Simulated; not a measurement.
# Pd3Yb3Mg3, r2SCAN: a self-consistent calculation at fixed positions

Program: an electronic-structure code (development build), plane waves with its own PAW datasets. The cell is a known structure type with other elements put in, at an estimated volume. It was generated, and needn't be a real material.

## Input

Lengths are in Å, energies in eV and positions fractional. Keys for the starting density, mixing and convergence are left out.

```yaml
crystal:
  lattice:
    - [7.377568, 0.0, 0.0]
    - [-3.688784, 6.389165, 0.0]
    - [0.0, 0.0, 3.974504]
  atoms:
    - { symbol: Pd, position: [0.3333, 0.6667, 0.5] }
    - { symbol: Pd, position: [0.6667, 0.3333, 0.5] }
    - { symbol: Yb, position: [0.41365, 0.0, 0.0] }
    - { symbol: Yb, position: [0.58635, 0.58635, 0.0] }
    - { symbol: Yb, position: [0.0, 0.41365, 0.0] }
    - { symbol: Pd, position: [0.0, 0.0, 0.0] }
    - { symbol: Mg, position: [0.7574, 0.0, 0.5] }
    - { symbol: Mg, position: [0.2426, 0.2426, 0.5] }
    - { symbol: Mg, position: [0.0, 0.7574, 0.5] }
kpoints:
  mp_grid: { grid: [3, 3, 5], shift: [0.0, 0.0, 0.5] }
magnetization:
  spin_polarized: false
scf:
  occupations: { method: fermi_dirac }
  lower_state_search: standard
hamiltonian:
  pseudopotentials: { kind: paw }
  xc: r2scan
basis:
  ecutwfc: 500
```

## Result

- Free energy: -68160.0949 eV per cell, -7573.3439 eV per atom (its zero depends on the PAW datasets)
- Energy extrapolated to zero smearing: -68159.9164 eV per cell
- Valence electrons: 156
- k-points at the start of the run: 12
- Spin: not polarised

Electrons near each atom are the smooth valence density's integral over a sphere (radii in Å: Pd 1.40, Yb 1.40, Mg 1.40). The spheres may overlap, only waves up to 11 Å⁻¹ are summed, and the values aren't ionic charges.

| Atom | Electrons |
|---|---|
| Pd 1 | 17.39 |
| Pd 2 | 17.39 |
| Yb 3 | 22.06 |
| Yb 4 | 22.06 |
| Yb 5 | 22.06 |
| Pd 6 | 17.47 |
| Mg 7 | 9.09 |
| Mg 8 | 9.09 |
| Mg 9 | 9.09 |

Long-wave Fourier components of the smooth valence density, as the integral over the cell of the density times exp(-iG·r), in electrons:

| h k l | d, Å | Re | Im |
|---|---|---|---|
| 1 0 0 | 6.389 | -5.52 | 0.00 |
| 0 1 0 | 6.389 | -5.52 | 0.00 |
| 1 -1 0 | 6.389 | -5.54 | 0.00 |
| 0 0 1 | 3.974 | 18.7 | 0.00 |
| 1 1 0 | 3.689 | 10.6 | -20.3 |
| 2 -1 0 | 3.689 | 10.6 | 20.3 |
| 1 -2 0 | 3.689 | 10.6 | -20.3 |
| 0 1 1 | 3.375 | 4.85 | 0.00 |
| 0 1 -1 | 3.375 | 4.85 | 0.00 |
| 1 0 1 | 3.375 | 4.85 | 0.00 |
| 1 0 -1 | 3.375 | 4.85 | 0.00 |
| 1 -1 1 | 3.375 | 4.87 | 0.00 |
| 1 -1 -1 | 3.375 | 4.87 | 0.00 |
| 2 0 0 | 3.195 | 25.7 | 0.00 |

This state isn't known to be the ground state.
